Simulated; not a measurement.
# Sc2, HSE06: a self-consistent calculation at fixed positions

Program: an electronic-structure code (development build), plane waves with its own PAW datasets. The cell matches entry 1538062 of the Crystallography Open Database, at 0.998 times its volume per atom.

## Input

Lengths are in Å, energies in eV and positions fractional. Keys for the starting density, mixing and convergence are left out.

```yaml
crystal:
  lattice:
    - [3.293319, 0.0, 0.0]
    - [-1.64666, 2.852099, 0.0]
    - [0.0, 0.0, 5.27071]
  atoms:
    - { symbol: Sc, position: [0.3333, 0.6667, 0.25] }
    - { symbol: Sc, position: [0.6666, 0.3333, 0.75] }
kpoints:
  mp_grid: { grid: [4, 4, 2], shift: [0, 0, 0] }
magnetization:
  spin_polarized: false
scf:
  occupations: { method: fermi_dirac }
hamiltonian:
  pseudopotentials: { kind: paw }
  xc: hse06
basis:
  ecutwfc: 420
```

## Result

The hybrid ran on the mesh above. Its free energy and density were then corrected to a 6×6×4 mesh, by adding the change that a PBE run showed between the two meshes.

- Free energy: -4271.9084 eV per cell, -2135.9542 eV per atom (its zero depends on the PAW datasets)
- Valence electrons: 22
- k-points at the start of the run: 14
- Spin: not polarised

Electrons near each atom are the smooth valence density's integral over a sphere (radii in Å: Sc 1.40). The spheres may overlap, only waves up to 11 Å⁻¹ are summed, and the values aren't ionic charges.

| Atom | Electrons |
|---|---|
| Sc 1 | 9.40 |
| Sc 2 | 9.40 |

Long-wave Fourier components of the smooth valence density, as its integral over the cell times exp(-iG·r), in electrons:

| h k l | d, Å | Re | Im |
|---|---|---|---|
| 0 1 0 | 2.852 | -5.92 | 0.00 |
| 1 0 0 | 2.852 | -5.92 | 0.00 |
| 1 -1 0 | 2.852 | -5.92 | 0.00 |
| 0 0 2 | 2.635 | -11.0 | 0.00 |
| 0 1 1 | 2.508 | 9.08 | 0.00 |
| 0 1 -1 | 2.508 | -9.08 | 0.00 |
| 1 0 1 | 2.508 | -9.09 | 0.00 |
| 1 0 -1 | 2.508 | 9.09 | 0.00 |
| 1 -1 1 | 2.508 | 9.09 | 0.00 |
| 1 -1 -1 | 2.508 | -9.09 | 0.00 |
| 0 1 2 | 1.936 | 3.98 | 0.00 |
| 0 1 -2 | 1.936 | 3.98 | 0.00 |
| 1 0 2 | 1.936 | 3.99 | 0.00 |
| 1 0 -2 | 1.936 | 3.99 | 0.00 |

This state isn't known to be the ground state.
